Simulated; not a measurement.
# AuBi, r2SCAN with spin-orbit coupling: a self-consistent calculation at fixed positions

Program: an electronic-structure code (development build), plane waves with its own PAW datasets. The cell is a known structure type with other elements put in, at an estimated volume. It was generated, and needn't be a real material.

## Input

Lengths are in Å, energies in eV and positions fractional. Keys for the starting density, mixing and convergence are left out.

```yaml
crystal:
  lattice:
    - [0.0, 3.022172, 3.022172]
    - [3.022172, 0.0, 3.022172]
    - [3.022172, 3.022172, 0.0]
  atoms:
    - { symbol: Au, position: [0.0, 0.0, 0.0] }
    - { symbol: Bi, position: [0.5, 0.5, 0.5] }
kpoints:
  mp_grid: { grid: [5, 5, 5], shift: [0.0, 0.0, 0.0] }
magnetization:
  noncollinear: true
  spin_orbit: true
scf:
  occupations: { method: fermi_dirac, width: 0.0249 }
hamiltonian:
  pseudopotentials: { kind: paw_fr }
  xc: r2scan
basis:
  ecutwfc: 500
```

## Result

- Free energy: -25515.6800 eV per cell, -12757.8400 eV per atom (its zero depends on the PAW datasets)
- Energy extrapolated to zero smearing: -25515.6790 eV per cell
- Valence electrons: 34
- k-points at the start of the run: 10
- Spin: spinor wavefunctions, with every site's spin moment under 0.01 μB

Electrons near each atom are the smooth valence density's integral over a sphere (radii in Å: Au 1.40, Bi 1.40). The spheres may overlap, only waves up to 11 Å⁻¹ are summed, and the values aren't ionic charges.

| Atom | Electrons |
|---|---|
| Au 1 | 17.80 |
| Bi 2 | 12.76 |

Long-wave Fourier components of the smooth valence density, as its integral over the cell times exp(-iG·r), in electrons:

| h k l | d, Å | Re | Im |
|---|---|---|---|
| 0 0 1 | 3.490 | 4.09 | 0.00 |
| 0 1 0 | 3.490 | 4.09 | 0.00 |
| 1 0 0 | 3.490 | 4.09 | 0.00 |
| 1 1 1 | 3.490 | 4.09 | 0.00 |
| 0 1 1 | 3.022 | 19.7 | 0.00 |
| 1 0 1 | 3.022 | 19.7 | 0.00 |
| 1 1 0 | 3.022 | 19.7 | 0.00 |
| 0 1 -1 | 2.137 | 12.8 | 0.00 |
| 1 0 -1 | 2.137 | 12.8 | 0.00 |
| 1 1 2 | 2.137 | 12.8 | 0.00 |
| 1 2 1 | 2.137 | 12.8 | 0.00 |
| 1 -1 0 | 2.137 | 12.8 | 0.00 |
| 2 1 1 | 2.137 | 12.8 | 0.00 |
| 0 1 2 | 1.822 | 2.29 | 0.00 |

This state isn't known to be the ground state.
